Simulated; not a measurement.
# Bi2As6, PBE: a self-consistent calculation at fixed positions

Program: an electronic-structure code (development build), plane waves with its own PAW datasets. The cell is a crystal's, with a point defect. It was generated, and needn't be a real material.

## Input

Lengths are in Å, energies in eV and positions fractional. Keys for the starting density, mixing and convergence are left out.

```yaml
crystal:
  lattice:
    - [2.90013, 4.852733, -0.012796]
    - [-2.599131, 4.678951, -0.041475]
    - [0.050752, -0.05545, 9.538567]
  atoms:
    - { symbol: Bi, position: [0.349092, 0.315436, 0.262123] }
    - { symbol: As, position: [0.66383, 0.681466, 0.763014] }
    - { symbol: As, position: [0.051664, 0.987481, 0.251849] }
    - { symbol: As, position: [0.979636, 0.013365, 0.745224] }
    - { symbol: Bi, position: [0.319144, 0.334014, 0.611616] }
    - { symbol: As, position: [0.665932, 0.665375, 0.071513] }
    - { symbol: As, position: [0.335166, 0.327351, 0.907708] }
    - { symbol: As, position: [0.67331, 0.63819, 0.407273] }
kpoints:
  mp_grid: { grid: [4, 4, 2], shift: [0.0, 0.5, 0.5] }
magnetization:
  spin_polarized: false
scf:
  occupations: { method: fermi_dirac }
  lower_state_search: "off"
hamiltonian:
  pseudopotentials: { kind: paw }
  xc: pbe
basis:
  ecutwfc: 420
```

## Result

- Free energy: -53923.8627 eV per cell, -6740.4828 eV per atom (its zero depends on the PAW datasets)
- Energy extrapolated to zero smearing: -53923.7559 eV per cell
- Valence electrons: 120
- k-points at the start of the run: 16
- Spin: not polarised

Electrons near each atom are the smooth valence density's integral over a sphere (radii in Å: Bi 1.40, As 1.40). The spheres may overlap, only waves up to 11 Å⁻¹ are summed, and the values aren't ionic charges.

| Atom | Electrons |
|---|---|
| Bi 1 | 12.61 |
| As 2 | 13.54 |
| As 3 | 13.57 |
| As 4 | 13.53 |
| Bi 5 | 12.63 |
| As 6 | 13.49 |
| As 7 | 13.56 |
| As 8 | 13.53 |

Long-wave Fourier components of the smooth valence density, as its integral over the cell times exp(-iG·r), in electrons:

| h k l | d, Å | Re | Im |
|---|---|---|---|
| 0 0 1 | 9.538 | 1.82 | 3.09 |
| 1 0 0 | 4.892 | -12.0 | 0.10 |
| 0 0 2 | 4.769 | -28.7 | 5.39 |
| 1 1 0 | 4.758 | -11.8 | -5.84 |
| 0 1 0 | 4.631 | -10.4 | 0.73 |
| 1 0 1 | 4.359 | -5.01 | 0.59 |
| 1 0 -1 | 4.346 | -1.11 | 0.64 |
| 1 1 -1 | 4.279 | 3.64 | 3.64 |
| 1 1 1 | 4.238 | -9.21 | -2.92 |
| 0 1 -1 | 4.191 | -2.92 | 1.70 |
| 0 1 1 | 4.141 | 2.43 | 0.88 |
| 1 0 2 | 3.421 | -19.6 | 0.85 |
| 1 0 -2 | 3.408 | -17.2 | 8.40 |
| 1 1 -2 | 3.389 | -19.4 | 0.33 |

This state isn't known to be the ground state.
